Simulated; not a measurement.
# O4Tm2H2, r2SCAN: a self-consistent calculation at fixed positions

Program: an electronic-structure code (development build), plane waves with its own PAW datasets. The cell is a known structure type with other elements put in, then strained and with its atoms displaced. It was generated, and needn't be a real material.

## Input

Lengths are in Å, energies in eV and positions fractional. Keys for the starting density, mixing and convergence are left out.

```yaml
crystal:
  lattice:
    - [6.002731, -0.111899, 0.05982]
    - [-0.068245, 3.646127, -0.023551]
    - [-1.402143, 0.000392, 4.221553]
  atoms:
    - { symbol: O, position: [0.564011, 0.762991, 0.760423] }
    - { symbol: O, position: [0.436007, 0.232569, 0.25168] }
    - { symbol: Tm, position: [0.196204, 0.770245, 0.334109] }
    - { symbol: Tm, position: [0.809232, 0.230315, 0.663698] }
    - { symbol: O, position: [0.055748, 0.724463, 0.763205] }
    - { symbol: O, position: [0.951318, 0.239621, 0.226174] }
    - { symbol: H, position: [0.599374, 0.748108, 0.97994] }
    - { symbol: H, position: [0.421534, 0.243162, 0.004823] }
kpoints:
  mp_grid: { grid: [3, 5, 4], shift: [0.0, 0.0, 0.0] }
magnetization:
  spin_polarized: false
scf:
  occupations: { method: fermi_dirac }
  lower_state_search: standard
hamiltonian:
  pseudopotentials: { kind: paw }
  xc: r2scan
basis:
  ecutwfc: 500
```

## Result

- Free energy: -28159.1743 eV per cell, -3519.8968 eV per atom (its zero depends on the PAW datasets)
- Energy extrapolated to zero smearing: -28158.8463 eV per cell
- Valence electrons: 72
- k-points at the start of the run: 31
- Spin: not polarised

Electrons near each atom are the smooth valence density's integral over a sphere (radii in Å: O 0.95, Tm 1.40, H 0.66). The spheres may overlap, only waves up to 11 Å⁻¹ are summed, and the values aren't ionic charges.

| Atom | Electrons |
|---|---|
| O 1 | 5.90 |
| O 2 | 5.79 |
| Tm 3 | 20.80 |
| Tm 4 | 20.78 |
| O 5 | 5.67 |
| O 6 | 5.68 |
| H 7 | 1.14 |
| H 8 | 0.81 |

Long-wave Fourier components of the smooth valence density, as the integral over the cell of the density times exp(-iG·r), in electrons:

| h k l | d, Å | Re | Im |
|---|---|---|---|
| 1 0 0 | 5.712 | 13.0 | -0.39 |
| 0 0 1 | 4.235 | -15.8 | -0.02 |
| 1 0 -1 | 4.045 | 23.3 | -0.16 |
| 0 1 0 | 3.644 | 4.83 | -0.02 |
| 1 -1 0 | 3.128 | -28.6 | 0.86 |
| 1 1 0 | 3.019 | 28.3 | -0.40 |
| 1 0 1 | 2.992 | -31.7 | 0.49 |
| 2 0 0 | 2.856 | -9.54 | 0.40 |
| 2 0 -1 | 2.798 | 18.2 | -1.11 |
| 0 1 -1 | 2.779 | -10.1 | 1.38 |
| 0 1 1 | 2.746 | 6.32 | -0.93 |
| 1 -1 -1 | 2.730 | 25.8 | 0.95 |
| 1 1 -1 | 2.686 | -20.1 | 0.65 |
| 1 -1 1 | 2.346 | 1.30 | -0.30 |

This state isn't known to be the ground state. Spin polarisation was switched off, and a magnetic state may lie much lower.
